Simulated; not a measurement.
# Dy2Ge4Ti4, PBE +U: a self-consistent calculation at fixed positions

Program: an electronic-structure code (development build), plane waves with its own PAW datasets. The cell is a known structure type with other elements put in, at an estimated volume. It was generated, and needn't be a real material.

## Input

Lengths are in Å, energies in eV and positions fractional. Keys for the starting density, mixing and convergence are left out.

```yaml
crystal:
  lattice:
    - [4.13383778, 4.13383778, 0.0]
    - [-4.13383778, 4.13383778, 0.0]
    - [2.06691889, 2.06691889, -5.23542641]
  atoms:
    - { symbol: Dy, position: [0.0, 0.0, 0.0], spin: 5.0 }
    - { symbol: Dy, position: [0.5, 0.5, 0.0], spin: -5.0 }
    - { symbol: Ge, position: [0.3728, 0.0, 0.2544] }
    - { symbol: Ge, position: [0.8728, 0.5, 0.2544] }
    - { symbol: Ge, position: [0.1272, 0.5, 0.7456] }
    - { symbol: Ge, position: [0.6272, 0.0, 0.7456] }
    - { symbol: Ti, position: [0.0, 0.75, 0.5], spin: 1.0 }
    - { symbol: Ti, position: [0.5, 0.25, 0.5], spin: -1.0 }
    - { symbol: Ti, position: [0.0, 0.25, 0.5], spin: 1.0 }
    - { symbol: Ti, position: [0.5, 0.75, 0.5], spin: -1.0 }
kpoints:
  mp_grid: { grid: [4, 3, 4], shift: [0.0, 0.0, 0.5] }
magnetization:
  spin_polarized: true
scf:
  occupations: { method: methfessel_paxton, width: 0.2018 }
hamiltonian:
  pseudopotentials: { kind: paw }
  xc: pbe
  hubbard:
    projectors: all-electron-ortho-atomic
    sites:
      - { species: Dy, l: f, u_eff: 5.91 }
      - { species: Ti, l: d, u_eff: 5.67 }
basis:
  ecutwfc: 420
```

## Result

- Free energy: -48371.6539 eV per cell, -4837.1654 eV per atom (its zero depends on the PAW datasets)
- Energy extrapolated to zero smearing: -48371.6567 eV per cell
- Valence electrons: 144
- k-points at the start of the run: 24 (the crystal's symmetry wasn't imposed)
- Spin: collinear
- Total spin moment of the cell: about 0.8 μB

Electrons near each atom are the smooth valence density's integral over a sphere (radii in Å: Dy 1.40, Ge 1.40, Ti 1.40). The spheres may overlap, only waves up to 11 Å⁻¹ are summed, and the values aren't ionic charges. The spin moments are the program's own, from other spheres that don't overlap.

| Atom | Electrons | Spin moment, μB |
|---|---|---|
| Dy 1 | 17.79 | 5.09 |
| Dy 2 | 17.79 | -5.07 |
| Ge 3 | 13.51 | 0.01 |
| Ge 4 | 13.52 | 0.01 |
| Ge 5 | 13.51 | 0.01 |
| Ge 6 | 13.52 | 0.01 |
| Ti 7 | 11.28 | 1.37 |
| Ti 8 | 11.25 | -1.23 |
| Ti 9 | 11.27 | 1.27 |
| Ti 10 | 11.23 | -0.99 |

Long-wave Fourier components of the smooth valence density, as its integral over the cell times exp(-iG·r), in electrons:

| h k l | d, Å | Re | Im |
|---|---|---|---|
| 0 1 0 | 5.846 | 0.00 | -0.03 |
| 0 0 1 | 5.235 | -7.99 | 0.00 |
| 1 0 0 | 5.104 | 0.03 | 0.00 |
| 1 0 1 | 5.104 | -0.03 | 0.00 |
| 0 1 1 | 3.900 | 0.00 | 0.03 |
| 0 1 -1 | 3.900 | 0.00 | 0.05 |
| 1 1 0 | 3.845 | -1.58 | 0.03 |
| 1 1 1 | 3.845 | -1.62 | -0.03 |
| 1 -1 0 | 3.845 | -1.62 | -0.03 |
| 1 -1 1 | 3.845 | -1.59 | 0.03 |
| 0 2 0 | 2.923 | 34.0 | 0.00 |
| 2 0 1 | 2.923 | 34.2 | 0.00 |
| 1 1 2 | 2.667 | 49.4 | -0.01 |
| 1 1 -1 | 2.667 | 49.5 | -0.01 |

A later search on this cell and these settings reached a lower state, so the state above isn't the ground state. An open f shell has many self-consistent states, and a run often ends in a higher one.
